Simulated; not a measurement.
# YB2Ru3Ni2O4H4, PBE: a self-consistent calculation at fixed positions

Program: an electronic-structure code (development build), plane waves with its own PAW datasets. The cell is a stack of two films. It was generated, and needn't be a real material.

## Input

Lengths are in Å, energies in eV and positions fractional. Keys for the starting density, mixing and convergence are left out.

```yaml
crystal:
  lattice:
    - [3.118477, 0.031606, 0.020388]
    - [0.051799, 4.794565, 0.004116]
    - [0.070453, 0.008678, 11.095128]
  atoms:
    - { symbol: "Y", position: [0.799287, 0.498347, 0.079315] }
    - { symbol: B, position: [0.799083, 0.505598, 0.396101] }
    - { symbol: B, position: [0.795523, 0.999713, 0.235618] }
    - { symbol: Ru, position: [0.332029, 0.991178, 0.078159] }
    - { symbol: Ru, position: [0.32671, 0.758302, 0.317338] }
    - { symbol: Ru, position: [0.300397, 0.237565, 0.322843] }
    - { symbol: Ni, position: [0.319993, 0.262956, 0.547034] }
    - { symbol: Ni, position: [0.82016, 0.261435, 0.785537] }
    - { symbol: O, position: [0.808691, 0.476198, 0.626901] }
    - { symbol: O, position: [0.325528, 0.47742, 0.862962] }
    - { symbol: O, position: [0.325944, 0.047129, 0.702277] }
    - { symbol: O, position: [0.801996, 0.039911, 0.941729] }
    - { symbol: H, position: [0.829677, 0.713485, 0.625524] }
    - { symbol: H, position: [0.301486, 0.706633, 0.858914] }
    - { symbol: H, position: [0.32861, 0.808303, 0.704786] }
    - { symbol: H, position: [0.809376, 0.809707, 0.944081] }
kpoints:
  mp_grid: { grid: [6, 4, 2], shift: [0.0, 0.0, 0.5] }
magnetization:
  spin_polarized: false
scf:
  occupations: { method: fermi_dirac }
  lower_state_search: "off"
hamiltonian:
  pseudopotentials: { kind: paw }
  xc: pbe
basis:
  ecutwfc: 420
```

## Result

- Free energy: -35802.0292 eV per cell, -2237.6268 eV per atom (its zero depends on the PAW datasets)
- Energy extrapolated to zero smearing: -35801.8061 eV per cell
- Valence electrons: 129
- k-points at the start of the run: 24
- Spin: not polarised

Electrons near each atom are the smooth valence density's integral over a sphere (radii in Å: Y 1.40, B 1.15, Ru 1.40, Ni 1.38, O 0.95, H 0.66). The spheres may overlap, only waves up to 11 Å⁻¹ are summed, and the values aren't ionic charges.

| Atom | Electrons |
|---|---|
| Y 1 | 9.06 |
| B 2 | 2.85 |
| B 3 | 3.15 |
| Ru 4 | 15.35 |
| Ru 5 | 15.71 |
| Ru 6 | 15.71 |
| Ni 7 | 17.59 |
| Ni 8 | 17.80 |
| O 9 | 5.68 |
| O 10 | 5.69 |
| O 11 | 5.68 |
| O 12 | 5.73 |
| H 13 | 0.71 |
| H 14 | 0.78 |
| H 15 | 0.71 |
| H 16 | 0.82 |

Long-wave Fourier components of the smooth valence density, as its integral over the cell times exp(-iG·r), in electrons:

| h k l | d, Å | Re | Im |
|---|---|---|---|
| 0 0 1 | 11.094 | -1.45 | -3.27 |
| 0 0 2 | 5.547 | -9.73 | 2.84 |
| 0 1 0 | 4.794 | 4.21 | -32.5 |
| 0 1 1 | 4.403 | 31.5 | 4.96 |
| 0 1 -1 | 4.398 | -11.2 | 19.0 |
| 0 0 3 | 3.698 | 11.2 | -4.20 |
| 0 1 2 | 3.630 | -0.80 | -3.01 |
| 0 1 -2 | 3.624 | 1.15 | 5.03 |
| 1 0 0 | 3.118 | -11.3 | -18.7 |
| 1 0 1 | 3.012 | -15.0 | 27.3 |
| 1 0 -1 | 2.991 | 27.5 | 7.89 |
| 0 1 3 | 2.930 | 7.65 | 9.82 |
| 0 1 -3 | 2.926 | 8.35 | 21.7 |
| 0 0 4 | 2.774 | -2.49 | -43.7 |

This state isn't known to be the ground state.
